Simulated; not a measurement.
# Ba2Mn2Cl6, a composed functional: a self-consistent calculation at fixed positions

Program: an electronic-structure code (development build), plane waves with its own PAW datasets. The cell is a known structure type with other elements put in, at an estimated volume. It was generated, and needn't be a real material.

## Input

Lengths are in Å, energies in eV and positions fractional. Keys for the starting density, mixing and convergence are left out.

```yaml
crystal:
  lattice:
    - [3.56119953, 6.05370273, 0.0]
    - [3.56119953, -6.05370273, 0.0]
    - [0.0, 0.0, -5.90202465]
  atoms:
    - { symbol: Ba, position: [0.3364, 0.6636, 0.75] }
    - { symbol: Ba, position: [0.6636, 0.3364, 0.25] }
    - { symbol: Mn, position: [0.0, 0.0, 0.0] }
    - { symbol: Mn, position: [0.0, 0.0, 0.5] }
    - { symbol: Cl, position: [0.8303, 0.1697, 0.75] }
    - { symbol: Cl, position: [0.1697, 0.8303, 0.25] }
    - { symbol: Cl, position: [0.3271, 0.1601, 0.75] }
    - { symbol: Cl, position: [0.6729, 0.8399, 0.25] }
    - { symbol: Cl, position: [0.1601, 0.3271, 0.25] }
    - { symbol: Cl, position: [0.8399, 0.6729, 0.75] }
kpoints:
  mp_grid: { grid: [3, 3, 3], shift: [0.5, 0.5, 0.0] }
magnetization:
  spin_polarized: false
scf:
  occupations: { method: fermi_dirac, width: 0.011 }
  lower_state_search: "off"
hamiltonian:
  pseudopotentials: { kind: paw }
  xc: { exchange: { slater: 0.55, pbe: 0.45 }, correlation: pbe }
basis:
  ecutwfc: 420
```

## Result

- Free energy: -25656.9940 eV per cell, -2565.6994 eV per atom (its zero depends on the PAW datasets)
- Energy extrapolated to zero smearing: -25656.9902 eV per cell
- Valence electrons: 92
- k-points at the start of the run: 8
- Spin: not polarised

Electrons near each atom are the smooth valence density's integral over a sphere (radii in Å: Ba 1.40, Mn 1.40, Cl 1.28). The spheres may overlap, only waves up to 11 Å⁻¹ are summed, and the values aren't ionic charges.

| Atom | Electrons |
|---|---|
| Ba 1 | 7.25 |
| Ba 2 | 7.25 |
| Mn 3 | 14.35 |
| Mn 4 | 14.35 |
| Cl 5 | 6.17 |
| Cl 6 | 6.17 |
| Cl 7 | 6.18 |
| Cl 8 | 6.18 |
| Cl 9 | 6.18 |
| Cl 10 | 6.18 |

Long-wave Fourier components of the smooth valence density, as its integral over the cell times exp(-iG·r), in electrons:

| h k l | d, Å | Re | Im |
|---|---|---|---|
| 0 1 0 | 6.139 | 26.3 | 0.00 |
| 1 0 0 | 6.139 | 26.3 | 0.00 |
| 1 -1 0 | 6.054 | 25.9 | 0.00 |
| 0 1 1 | 4.255 | -0.94 | 0.00 |
| 0 1 -1 | 4.255 | 0.94 | 0.00 |
| 1 0 1 | 4.255 | 0.94 | 0.00 |
| 1 0 -1 | 4.255 | -0.94 | 0.00 |
| 1 -1 1 | 4.226 | -0.72 | 0.00 |
| 1 -1 -1 | 4.226 | 0.72 | 0.00 |
| 1 1 0 | 3.561 | 23.1 | 0.00 |
| 1 -2 0 | 3.511 | 22.8 | 0.00 |
| 2 -1 0 | 3.511 | 22.8 | 0.00 |
| 0 2 0 | 3.070 | 6.84 | 0.00 |
| 2 0 0 | 3.070 | 6.84 | 0.00 |

This state isn't known to be the ground state.
